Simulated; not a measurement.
# Ge4Te4, PBE: a self-consistent calculation at fixed positions

Program: an electronic-structure code (development build), plane waves with its own PAW datasets. The cell is a slab in vacuum. It was generated, and needn't be a real material.

## Input

Lengths are in Å, energies in eV and positions fractional. Keys for the starting density, mixing and convergence are left out.

```yaml
crystal:
  lattice:
    - [5.980196, 0.0, 0.0]
    - [-0.000546, -4.183134, 0.0]
    - [0.0, 0.0, 21.41811]
  atoms:
    - { symbol: Ge, position: [0.252625, 0.772119, 0.054157] }
    - { symbol: Ge, position: [0.745525, 0.291272, 0.157731] }
    - { symbol: Ge, position: [0.247179, 0.772405, 0.242178] }
    - { symbol: Ge, position: [0.727431, 0.205925, 0.358349] }
    - { symbol: Te, position: [0.73729, 0.729575, 0.038434] }
    - { symbol: Te, position: [0.224765, 0.183086, 0.15702] }
    - { symbol: Te, position: [0.62799, 0.832764, 0.246213] }
    - { symbol: Te, position: [0.230911, 0.183596, 0.361426] }
kpoints:
  mp_grid: { grid: [3, 4, 1], shift: [0.0, 0.5, 0.0] }
magnetization:
  spin_polarized: false
scf:
  occupations: { method: fermi_dirac }
  lower_state_search: "off"
hamiltonian:
  pseudopotentials: { kind: paw }
  xc: pbe
basis:
  ecutwfc: 420
```

## Result

- Free energy: -45096.5837 eV per cell, -5637.0730 eV per atom (its zero depends on the PAW datasets)
- Energy extrapolated to zero smearing: -45096.5341 eV per cell
- Valence electrons: 120
- k-points at the start of the run: 6
- Spin: not polarised

Electrons near each atom are the smooth valence density's integral over a sphere (radii in Å: Ge 1.40, Te 1.40). The spheres may overlap, only waves up to 11 Å⁻¹ are summed, and the values aren't ionic charges.

| Atom | Electrons |
|---|---|
| Ge 1 | 12.49 |
| Ge 2 | 12.55 |
| Ge 3 | 13.07 |
| Ge 4 | 12.40 |
| Te 5 | 13.97 |
| Te 6 | 14.16 |
| Te 7 | 14.27 |
| Te 8 | 13.97 |

Long-wave Fourier components of the smooth valence density, as its integral over the cell times exp(-iG·r), in electrons:

| h k l | d, Å | Re | Im |
|---|---|---|---|
| 0 0 1 | 21.418 | 26.9 | -85.6 |
| 0 0 2 | 10.709 | -21.3 | -15.7 |
| 0 0 3 | 7.139 | 11.7 | -11.3 |
| 1 0 0 | 5.980 | -8.83 | -3.77 |
| 1 0 1 | 5.760 | -5.65 | 9.83 |
| 1 0 -1 | 5.760 | 4.74 | -6.29 |
| 0 0 4 | 5.354 | -5.83 | -10.2 |
| 1 0 2 | 5.221 | 5.41 | 4.24 |
| 1 0 -2 | 5.221 | 8.86 | 5.53 |
| 1 0 3 | 4.584 | -2.41 | -3.35 |
| 1 0 -3 | 4.584 | -1.62 | 12.3 |
| 0 0 5 | 4.284 | 19.3 | -0.54 |
| 0 1 0 | 4.183 | 17.3 | 1.08 |
| 0 1 1 | 4.106 | -10.4 | 9.17 |

This state isn't known to be the ground state.
